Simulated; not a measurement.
# Mn2O4Ba2, revPBE +U: a self-consistent calculation at fixed positions

Program: an electronic-structure code (development build), plane waves with its own PAW datasets. The cell is a known structure type with other elements put in, then strained and with its atoms displaced. It was generated, and needn't be a real material.

## Input

Lengths are in Å, energies in eV and positions fractional. Keys for the starting density, mixing and convergence are left out.

```yaml
crystal:
  lattice:
    - [2.922194, 4.755561, 0.051761]
    - [2.877168, -4.727517, -0.028458]
    - [-0.019237, -0.041243, -4.570641]
  atoms:
    - { symbol: Mn, position: [0.997311, 0.010891, 0.002063] }
    - { symbol: Mn, position: [0.012532, 0.005578, 0.505554] }
    - { symbol: O, position: [0.340067, 0.167099, 0.749942] }
    - { symbol: O, position: [0.671046, 0.832922, 0.252472] }
    - { symbol: O, position: [0.176418, 0.335638, 0.260302] }
    - { symbol: O, position: [0.839477, 0.676131, 0.756815] }
    - { symbol: Ba, position: [0.362352, 0.676037, 0.76667] }
    - { symbol: Ba, position: [0.658278, 0.353126, 0.253081] }
kpoints:
  mp_grid: { grid: [4, 4, 4], shift: [0.0, 0.0, 0.5] }
magnetization:
  spin_polarized: true
scf:
  occupations: { method: fermi_dirac, width: 0.0871 }
hamiltonian:
  pseudopotentials: { kind: paw }
  xc: revpbe
  hubbard:
    projectors: all-electron-ortho-atomic
    sites: [{ species: Mn, l: d, u_eff: 3.63 }]
    double_counting: amf
basis:
  ecutwfc: 420
```

## Result

- Free energy: -22000.3710 eV per cell, -2750.0464 eV per atom (its zero depends on the PAW datasets)
- Energy extrapolated to zero smearing: -22000.3709 eV per cell
- Valence electrons: 74
- k-points at the start of the run: 32
- Spin: collinear
- Total spin moment of the cell: about 0.0 μB

Electrons near each atom are the smooth valence density's integral over a sphere (radii in Å: Mn 1.40, O 0.95, Ba 1.40). The spheres may overlap, only waves up to 11 Å⁻¹ are summed, and the values aren't ionic charges. The spin moments are the program's own, from other spheres that don't overlap.

| Atom | Electrons | Spin moment, μB |
|---|---|---|
| Mn 1 | 15.06 | -0.58 |
| Mn 2 | 15.17 | 0.56 |
| O 3 | 5.67 | 0.05 |
| O 4 | 5.67 | 0.04 |
| O 5 | 5.68 | -0.05 |
| O 6 | 5.68 | -0.05 |
| Ba 7 | 7.42 | 0.00 |
| Ba 8 | 7.43 | 0.00 |

Long-wave Fourier components of the smooth valence density, as its integral over the cell times exp(-iG·r), in electrons:

| h k l | d, Å | Re | Im |
|---|---|---|---|
| 1 0 0 | 4.968 | 17.7 | -0.36 |
| 0 1 0 | 4.926 | 19.0 | -0.51 |
| 1 -1 0 | 4.741 | 31.9 | 0.14 |
| 0 0 1 | 4.570 | 0.33 | 0.26 |
| 1 0 -1 | 3.391 | -6.88 | 1.10 |
| 0 1 1 | 3.354 | -7.18 | 1.69 |
| 0 1 -1 | 3.347 | 6.93 | -0.73 |
| 1 0 1 | 3.337 | 6.33 | 1.00 |
| 1 -1 -1 | 3.319 | -9.07 | 1.73 |
| 1 -1 1 | 3.262 | 8.59 | 1.02 |
| 1 1 0 | 2.900 | 9.05 | -1.61 |
| 2 -1 0 | 2.786 | 25.2 | -0.36 |
| 1 -2 0 | 2.764 | 25.2 | 1.59 |
| 2 0 0 | 2.484 | 9.13 | -0.30 |

This state isn't known to be the ground state.
